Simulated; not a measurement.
# Cl4Ni2, a composed functional: a self-consistent calculation at fixed positions

Program: an electronic-structure code (development build), plane waves with its own PAW datasets. The cell is a known structure type with other elements put in, at an estimated volume. It was generated, and needn't be a real material.

## Input

Lengths are in Å, energies in eV and positions fractional. Keys for the starting density, mixing and convergence are left out.

```yaml
crystal:
  lattice:
    - [5.7890071, 0.0, 0.0]
    - [0.0, 5.7890071, 0.0]
    - [0.0, 0.0, 3.8391688]
  atoms:
    - { symbol: Cl, position: [0.30369, 0.30369, 0.0] }
    - { symbol: Cl, position: [0.19631, 0.80369, 0.5] }
    - { symbol: Cl, position: [0.69631, 0.69631, 0.0] }
    - { symbol: Cl, position: [0.80369, 0.19631, 0.5] }
    - { symbol: Ni, position: [0.0, 0.0, 0.0], spin: 2.0 }
    - { symbol: Ni, position: [0.5, 0.5, 0.5], spin: 2.0 }
kpoints:
  mp_grid: { grid: [2, 2, 3], shift: [0, 0, 0] }
magnetization:
  spin_polarized: true
scf:
  occupations: { method: fermi_dirac, width: 0.0384 }
  lower_state_search: full
hamiltonian:
  pseudopotentials: { kind: paw }
  xc:
    exchange: pbe
    correlation: pbe
    exx: { coeff: 0.204, omega: 0.162 }
basis:
  ecutwfc: 420
```

## Result

The hybrid ran on the mesh above. Its free energy and density were then corrected to a 3×3×5 mesh, by adding the change that a PBE run showed between the two meshes.

- Free energy: -16001.9901 eV per cell, -2666.9984 eV per atom (its zero depends on the PAW datasets)
- Valence electrons: 64
- Spin: collinear
- Total spin moment of the cell: about 0.0 μB

Electrons near each atom are the smooth valence density's integral over a sphere (radii in Å: Cl 1.28, Ni 1.38). The spheres may overlap, only waves up to 11 Å⁻¹ are summed, and the values aren't ionic charges. The spin moments are the program's own, from other spheres that don't overlap.

| Atom | Electrons | Spin moment, μB |
|---|---|---|
| Cl 1 | 6.24 | 0.04 |
| Cl 2 | 6.24 | -0.04 |
| Cl 3 | 6.24 | 0.04 |
| Cl 4 | 6.24 | -0.04 |
| Ni 5 | 16.93 | -1.69 |
| Ni 6 | 16.93 | 1.69 |

Long-wave Fourier components of the smooth valence density, as its integral over the cell times exp(-iG·r), in electrons:

| h k l | d, Å | Re | Im |
|---|---|---|---|
| 1 1 0 | 4.093 | 32.0 | 0.00 |
| 1 -1 0 | 4.093 | 32.0 | 0.00 |
| 0 1 1 | 3.200 | 22.5 | 0.00 |
| 0 1 -1 | 3.200 | 22.5 | 0.00 |
| 1 0 1 | 3.200 | 22.5 | 0.00 |
| 1 0 -1 | 3.200 | 22.5 | 0.00 |
| 0 2 0 | 2.894 | 16.1 | 0.00 |
| 2 0 0 | 2.894 | 16.1 | 0.00 |
| 1 1 1 | 2.800 | -11.2 | 0.00 |
| 1 1 -1 | 2.800 | -11.2 | 0.00 |
| 1 -1 1 | 2.800 | 11.2 | 0.00 |
| 1 -1 -1 | 2.800 | 11.2 | 0.00 |
| 1 2 0 | 2.589 | 6.49 | 0.00 |
| 1 -2 0 | 2.589 | -6.49 | 0.00 |

This state isn't known to be the ground state.
